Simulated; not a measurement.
# SGa3, a composed functional: a self-consistent calculation at fixed positions

Program: an electronic-structure code (development build), plane waves with its own PAW datasets. The cell is a known structure type with other elements put in, then strained and with its atoms displaced. It was generated, and needn't be a real material.

## Input

Lengths are in Å, energies in eV and positions fractional. Keys for the starting density, mixing and convergence are left out.

```yaml
crystal:
  lattice:
    - [4.154936, 0.023345, 0.008142]
    - [0.023345, 4.094043, 0.036908]
    - [0.008142, 0.036908, 4.027239]
  atoms:
    - { symbol: S, position: [0.073761, 0.045179, 0.074384] }
    - { symbol: Ga, position: [0.966431, 0.4507, 0.476153] }
    - { symbol: Ga, position: [0.493808, 0.036948, 0.458449] }
    - { symbol: Ga, position: [0.484525, 0.554331, 0.998532] }
kpoints:
  mp_grid: { grid: [4, 5, 5], shift: [0.0, 0.0, 0.0] }
magnetization:
  spin_polarized: false
scf:
  occupations: { method: tetrahedron }
  lower_state_search: "off"
hamiltonian:
  pseudopotentials: { kind: paw }
  xc: { exchange: { pbe: 0.39, rpbe: 0.61 }, correlation: pbe }
basis:
  ecutwfc: 420
```

## Result

- Free energy: -12262.6051 eV per cell, -3065.6513 eV per atom (its zero depends on the PAW datasets)
- Valence electrons: 45
- k-points at the start of the run: 51
- Spin: not polarised

Electrons near each atom are the smooth valence density's integral over a sphere (radii in Å: S 1.32, Ga 1.40). The spheres may overlap, only waves up to 11 Å⁻¹ are summed, and the values aren't ionic charges.

| Atom | Electrons |
|---|---|
| S 1 | 5.41 |
| Ga 2 | 12.02 |
| Ga 3 | 12.08 |
| Ga 4 | 11.90 |

Long-wave Fourier components of the smooth valence density, as its integral over the cell times exp(-iG·r), in electrons:

| h k l | d, Å | Re | Im |
|---|---|---|---|
| 1 0 0 | 4.155 | -7.21 | -0.93 |
| 0 1 0 | 4.093 | -5.97 | -3.14 |
| 0 0 1 | 4.027 | -6.58 | -5.79 |
| 1 1 0 | 2.932 | -5.99 | -6.59 |
| 1 -1 0 | 2.900 | -6.90 | 1.81 |
| 1 0 1 | 2.897 | -7.15 | -3.45 |
| 0 1 1 | 2.897 | -7.48 | 4.87 |
| 1 0 -1 | 2.886 | -6.53 | -3.27 |
| 0 1 -1 | 2.845 | -4.91 | 9.00 |
| 1 1 1 | 2.388 | 22.2 | 1.99 |
| 1 -1 -1 | 2.365 | 24.1 | 1.88 |
| 1 1 -1 | 2.353 | 23.3 | -2.99 |
| 1 -1 1 | 2.342 | 22.7 | 6.70 |
| 2 0 0 | 2.077 | 21.2 | 3.99 |

This state isn't known to be the ground state.
